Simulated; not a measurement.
# Dy4Pd4Pb2, a composed functional: a self-consistent calculation at fixed positions

Program: an electronic-structure code (development build), plane waves with its own PAW datasets. The cell is a known structure type with other elements put in, then strained and with its atoms displaced. It was generated, and needn't be a real material.

## Input

Lengths are in Å, energies in eV and positions fractional. Keys for the starting density, mixing and convergence are left out.

```yaml
crystal:
  lattice:
    - [7.971796, 0.28904, -0.09351]
    - [0.28904, 7.842478, -0.058024]
    - [-0.0445, -0.027613, 3.657654]
  atoms:
    - { symbol: Dy, position: [0.172545, 0.674226, 0.482096] }
    - { symbol: Dy, position: [0.325077, 0.172619, 0.488716] }
    - { symbol: Dy, position: [0.825459, 0.328547, 0.523256] }
    - { symbol: Dy, position: [0.676128, 0.83101, 0.486915] }
    - { symbol: Pd, position: [0.366525, 0.881595, 0.989013] }
    - { symbol: Pd, position: [0.125618, 0.377067, 0.002097] }
    - { symbol: Pd, position: [0.628552, 0.124448, 0.986505] }
    - { symbol: Pd, position: [0.87282, 0.62001, 0.013219] }
    - { symbol: Pb, position: [0.012312, 0.006808, 0.013383] }
    - { symbol: Pb, position: [0.494841, 0.500379, 0.002967] }
kpoints:
  mp_grid: { grid: [3, 3, 5], shift: [0.0, 0.5, 0.0] }
magnetization:
  spin_polarized: false
scf:
  occupations: { method: fermi_dirac }
  lower_state_search: "off"
hamiltonian:
  pseudopotentials: { kind: paw }
  xc: { exchange: { b88: 0.16, rpw86: 0.84 }, correlation: pbe }
basis:
  ecutwfc: 420
```

## Result

- Free energy: -94676.0779 eV per cell, -9467.6078 eV per atom (its zero depends on the PAW datasets)
- Energy extrapolated to zero smearing: -94674.5469 eV per cell
- Valence electrons: 180
- k-points at the start of the run: 23
- Spin: not polarised

Electrons near each atom are the smooth valence density's integral over a sphere (radii in Å: Dy 1.40, Pd 1.40, Pb 1.40). The spheres may overlap, only waves up to 11 Å⁻¹ are summed, and the values aren't ionic charges.

| Atom | Electrons |
|---|---|
| Dy 1 | 17.93 |
| Dy 2 | 17.97 |
| Dy 3 | 17.93 |
| Dy 4 | 17.94 |
| Pd 5 | 17.35 |
| Pd 6 | 17.37 |
| Pd 7 | 17.33 |
| Pd 8 | 17.36 |
| Pb 9 | 12.09 |
| Pb 10 | 12.07 |

Long-wave Fourier components of the smooth valence density, as its integral over the cell times exp(-iG·r), in electrons:

| h k l | d, Å | Re | Im |
|---|---|---|---|
| 1 0 0 | 7.954 | 1.09 | -1.45 |
| 0 1 0 | 7.826 | 0.41 | -1.25 |
| 1 1 0 | 5.793 | -23.2 | -1.01 |
| 1 -1 0 | 5.386 | -23.7 | -1.44 |
| 2 0 0 | 3.977 | -18.6 | -1.00 |
| 0 2 0 | 3.913 | -11.6 | -0.23 |
| 0 0 1 | 3.657 | 14.4 | -1.87 |
| 2 1 0 | 3.655 | 2.47 | -3.02 |
| 1 2 0 | 3.617 | -4.37 | -0.94 |
| 2 -1 0 | 3.446 | -5.67 | -1.08 |
| 1 -2 0 | 3.414 | 3.32 | -0.22 |
| 1 0 -1 | 3.352 | 2.80 | 0.42 |
| 0 1 -1 | 3.330 | -4.38 | -1.38 |
| 0 1 1 | 3.296 | 3.52 | -0.34 |

This state isn't known to be the ground state.
